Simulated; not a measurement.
# Pd12Na4, a composed functional: a self-consistent calculation at fixed positions

Program: an electronic-structure code (development build), plane waves with its own PAW datasets. The cell is a slab in vacuum. It was generated, and needn't be a real material.

## Input

Lengths are in Å, energies in eV and positions fractional. Keys for the starting density, mixing and convergence are left out.

```yaml
crystal:
  lattice:
    - [3.905359, 0.0, 0.0]
    - [-0.044842, -4.073541, 0.0]
    - [0.0, 0.0, 24.767991]
  atoms:
    - { symbol: Pd, position: [0.948918, 0.577258, 0.125709], spin: 1.0 }
    - { symbol: Pd, position: [0.968564, 0.600318, 0.290284], spin: -1.0 }
    - { symbol: Pd, position: [0.971766, 0.624827, 0.444285], spin: 1.0 }
    - { symbol: Pd, position: [0.926056, 0.793836, 0.59657], spin: -1.0 }
    - { symbol: Pd, position: [0.476823, 0.525902, 0.042099], spin: 1.0 }
    - { symbol: Pd, position: [0.357021, 0.569762, 0.205503], spin: -1.0 }
    - { symbol: Pd, position: [0.470752, 0.628435, 0.354514], spin: 1.0 }
    - { symbol: Pd, position: [0.414703, 0.770319, 0.537531], spin: -1.0 }
    - { symbol: Pd, position: [0.50242, 0.066235, 0.125484], spin: 1.0 }
    - { symbol: Pd, position: [0.385275, 0.183749, 0.284261], spin: -1.0 }
    - { symbol: Pd, position: [0.377016, 0.147526, 0.45384], spin: 1.0 }
    - { symbol: Pd, position: [0.409756, 0.293019, 0.596291], spin: -1.0 }
    - { symbol: Na, position: [0.014964, 0.016241, 0.037995] }
    - { symbol: Na, position: [0.974981, 0.051371, 0.199709] }
    - { symbol: Na, position: [0.984268, 0.115972, 0.370257] }
    - { symbol: Na, position: [0.868769, 0.280065, 0.519363] }
kpoints:
  mp_grid: { grid: [5, 5, 1], shift: [0.5, 0.0, 0.0] }
magnetization:
  spin_polarized: true
scf:
  occupations: { method: fermi_dirac, width: 0.0146 }
hamiltonian:
  pseudopotentials: { kind: paw }
  xc: { exchange: { pbe: 0.32, slater: 0.68 }, correlation: pbesol }
basis:
  ecutwfc: 420
```

## Result

- Free energy: -88169.2238 eV per cell, -5510.5765 eV per atom (its zero depends on the PAW datasets)
- Energy extrapolated to zero smearing: -88169.2147 eV per cell
- Valence electrons: 252
- k-points at the start of the run: 13
- Spin: collinear, with every site's spin moment under 0.01 μB

Electrons near each atom are the smooth valence density's integral over a sphere (radii in Å: Pd 1.40, Na 1.40). The spheres may overlap, only waves up to 11 Å⁻¹ are summed, and the values aren't ionic charges.

| Atom | Electrons |
|---|---|
| Pd 1 | 17.25 |
| Pd 2 | 17.46 |
| Pd 3 | 17.24 |
| Pd 4 | 17.31 |
| Pd 5 | 17.13 |
| Pd 6 | 17.32 |
| Pd 7 | 17.33 |
| Pd 8 | 17.56 |
| Pd 9 | 17.20 |
| Pd 10 | 17.42 |
| Pd 11 | 17.26 |
| Pd 12 | 17.27 |
| Na 13 | 8.47 |
| Na 14 | 8.82 |
| Na 15 | 8.74 |
| Na 16 | 8.96 |

Long-wave Fourier components of the smooth valence density, as its integral over the cell times exp(-iG·r), in electrons:

| h k l | d, Å | Re | Im |
|---|---|---|---|
| 0 0 1 | 24.768 | -56.1 | -98.9 |
| 0 0 2 | 12.384 | 28.9 | -42.9 |
| 0 0 3 | 8.256 | -13.4 | 7.80 |
| 0 0 4 | 6.192 | -11.6 | -40.2 |
| 0 0 5 | 4.954 | 6.02 | -1.26 |
| 0 0 6 | 4.128 | -14.9 | 16.1 |
| 0 1 0 | 4.074 | -22.7 | 11.8 |
| 0 1 1 | 4.019 | -0.38 | 13.5 |
| 0 1 -1 | 4.019 | -4.83 | -21.1 |
| 1 0 0 | 3.905 | -13.8 | -26.0 |
| 0 1 2 | 3.870 | 10.2 | 0.08 |
| 0 1 -2 | 3.870 | 1.93 | 7.03 |
| 1 0 1 | 3.857 | -16.6 | 12.1 |
| 1 0 -1 | 3.857 | 12.6 | 7.15 |

This state isn't known to be the ground state.
